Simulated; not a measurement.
# Ag3IS, r2SCAN: a self-consistent calculation at fixed positions

Program: an electronic-structure code (development build), plane waves with its own PAW datasets. The cell is a crystal's, with a point defect. It was generated, and needn't be a real material.

## Input

Lengths are in Å, energies in eV and positions fractional. Keys for the starting density, mixing and convergence are left out.

```yaml
crystal:
  lattice:
    - [4.892674, -0.020366, -0.029217]
    - [-0.020366, 4.878066, -0.014229]
    - [-0.029217, -0.014229, 5.014984]
  atoms:
    - { symbol: Ag, position: [0.546701, 0.875785, 0.998765] }
    - { symbol: Ag, position: [0.997295, 0.54409, 0.947257] }
    - { symbol: Ag, position: [0.923453, 0.992004, 0.498263] }
    - { symbol: I, position: [0.069808, 0.068012, 0.057332] }
    - { symbol: S, position: [0.491395, 0.491327, 0.528868] }
kpoints:
  mp_grid: { grid: [4, 4, 4], shift: [0.5, 0.5, 0.0] }
magnetization:
  spin_polarized: false
scf:
  occupations: { method: fermi_dirac }
  lower_state_search: "off"
hamiltonian:
  pseudopotentials: { kind: paw }
  xc: r2scan
basis:
  ecutwfc: 500
```

## Result

- Free energy: -31242.7908 eV per cell, -6248.5582 eV per atom (its zero depends on the PAW datasets)
- Energy extrapolated to zero smearing: -31242.7905 eV per cell
- Valence electrons: 80
- k-points at the start of the run: 32
- Spin: not polarised

Electrons near each atom are the smooth valence density's integral over a sphere (radii in Å: Ag 1.40, I 1.40, S 1.32). The spheres may overlap, only waves up to 11 Å⁻¹ are summed, and the values aren't ionic charges.

| Atom | Electrons |
|---|---|
| Ag 1 | 18.06 |
| Ag 2 | 18.16 |
| Ag 3 | 18.10 |
| I 4 | 15.51 |
| S 5 | 5.04 |

Long-wave Fourier components of the smooth valence density, as the integral over the cell of the density times exp(-iG·r), in electrons:

| h k l | d, Å | Re | Im |
|---|---|---|---|
| 0 0 1 | 5.015 | 23.5 | 1.18 |
| 1 0 0 | 4.892 | 22.6 | 6.33 |
| 0 1 0 | 4.878 | 19.7 | 10.6 |
| 1 0 -1 | 3.523 | 2.08 | -6.53 |
| 0 1 -1 | 3.507 | -0.82 | 17.2 |
| 0 1 1 | 3.486 | -6.63 | -0.22 |
| 1 0 1 | 3.481 | -1.32 | -6.45 |
| 1 -1 0 | 3.469 | 7.26 | 13.8 |
| 1 1 0 | 3.440 | -3.11 | -4.13 |
| 1 -1 -1 | 2.858 | -22.3 | 9.14 |
| 1 1 -1 | 2.853 | -25.3 | -10.2 |
| 1 -1 1 | 2.847 | -20.0 | -4.75 |
| 1 1 1 | 2.820 | -32.1 | -21.6 |
| 0 0 2 | 2.507 | 38.5 | 0.99 |

This state isn't known to be the ground state.
